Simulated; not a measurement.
# Cl2F6YRb, r2SCAN0: a self-consistent calculation at fixed positions

Program: an electronic-structure code (development build), plane waves with its own PAW datasets. The cell is a known structure type with other elements put in, then strained and with its atoms displaced. It was generated, and needn't be a real material.

## Input

Lengths are in Å, energies in eV and positions fractional. Keys for the starting density, mixing and convergence are left out.

```yaml
crystal:
  lattice:
    - [0.066125, 4.418077, 4.360121]
    - [4.578805, -0.078825, 4.505071]
    - [4.609982, 4.594204, -0.110002]
  atoms:
    - { symbol: Cl, position: [0.240857, 0.205945, 0.259627] }
    - { symbol: Cl, position: [0.738729, 0.700252, 0.811041] }
    - { symbol: F, position: [0.762088, 0.21051, 0.223132] }
    - { symbol: F, position: [0.243903, 0.723512, 0.220527] }
    - { symbol: F, position: [0.241282, 0.755594, 0.813092] }
    - { symbol: F, position: [0.781382, 0.194429, 0.795681] }
    - { symbol: F, position: [0.18072, 0.277093, 0.731343] }
    - { symbol: F, position: [0.758931, 0.787523, 0.226054] }
    - { symbol: "Y", position: [0.015979, 0.014373, 0.991504] }
    - { symbol: Rb, position: [0.508686, 0.466336, 0.539872] }
kpoints:
  mp_grid: { grid: [2, 2, 2], shift: [0, 0, 0] }
magnetization:
  spin_polarized: false
scf:
  occupations: { method: fermi_dirac }
hamiltonian:
  pseudopotentials: { kind: paw }
  xc: r2scan0
basis:
  ecutwfc: 500
```

## Result

The hybrid ran on the mesh above. Its free energy and density were then corrected to a 4×4×4 mesh, by adding the change that an r2SCAN run showed between the two meshes.

- Free energy: -14156.4660 eV per cell, -1415.6466 eV per atom (its zero depends on the PAW datasets)
- Valence electrons: 76
- k-points at the start of the run: 8
- Spin: not polarised

Electrons near each atom are the smooth valence density's integral over a sphere (radii in Å: Cl 1.28, F 0.96, Y 1.40, Rb 1.40). The spheres may overlap, only waves up to 11 Å⁻¹ are summed, and the values aren't ionic charges.

| Atom | Electrons |
|---|---|
| Cl 1 | 5.66 |
| Cl 2 | 5.63 |
| F 3 | 6.72 |
| F 4 | 6.65 |
| F 5 | 6.73 |
| F 6 | 6.79 |
| F 7 | 6.75 |
| F 8 | 6.62 |
| Y 9 | 9.71 |
| Rb 10 | 7.59 |

Long-wave Fourier components of the smooth valence density, as its integral over the cell times exp(-iG·r), in electrons:

| h k l | d, Å | Re | Im |
|---|---|---|---|
| 0 0 1 | 5.353 | 10.2 | 1.26 |
| 0 1 0 | 5.306 | 4.68 | -1.87 |
| 1 1 1 | 5.181 | 11.2 | 0.23 |
| 1 0 0 | 5.082 | 6.69 | 0.09 |
| 0 1 1 | 4.560 | 17.4 | 0.58 |
| 1 0 1 | 4.539 | 16.0 | 3.34 |
| 1 1 0 | 4.482 | 17.3 | -0.22 |
| 0 1 -1 | 3.284 | 5.88 | 7.68 |
| 1 1 2 | 3.253 | 8.35 | 0.70 |
| 1 2 1 | 3.211 | 5.96 | 6.45 |
| 1 0 -1 | 3.183 | 6.72 | 0.00 |
| 1 -1 0 | 3.183 | 5.93 | 6.39 |
| 2 1 1 | 3.103 | 7.68 | -4.35 |
| 1 0 2 | 2.794 | -2.86 | 1.64 |

This state isn't known to be the ground state.
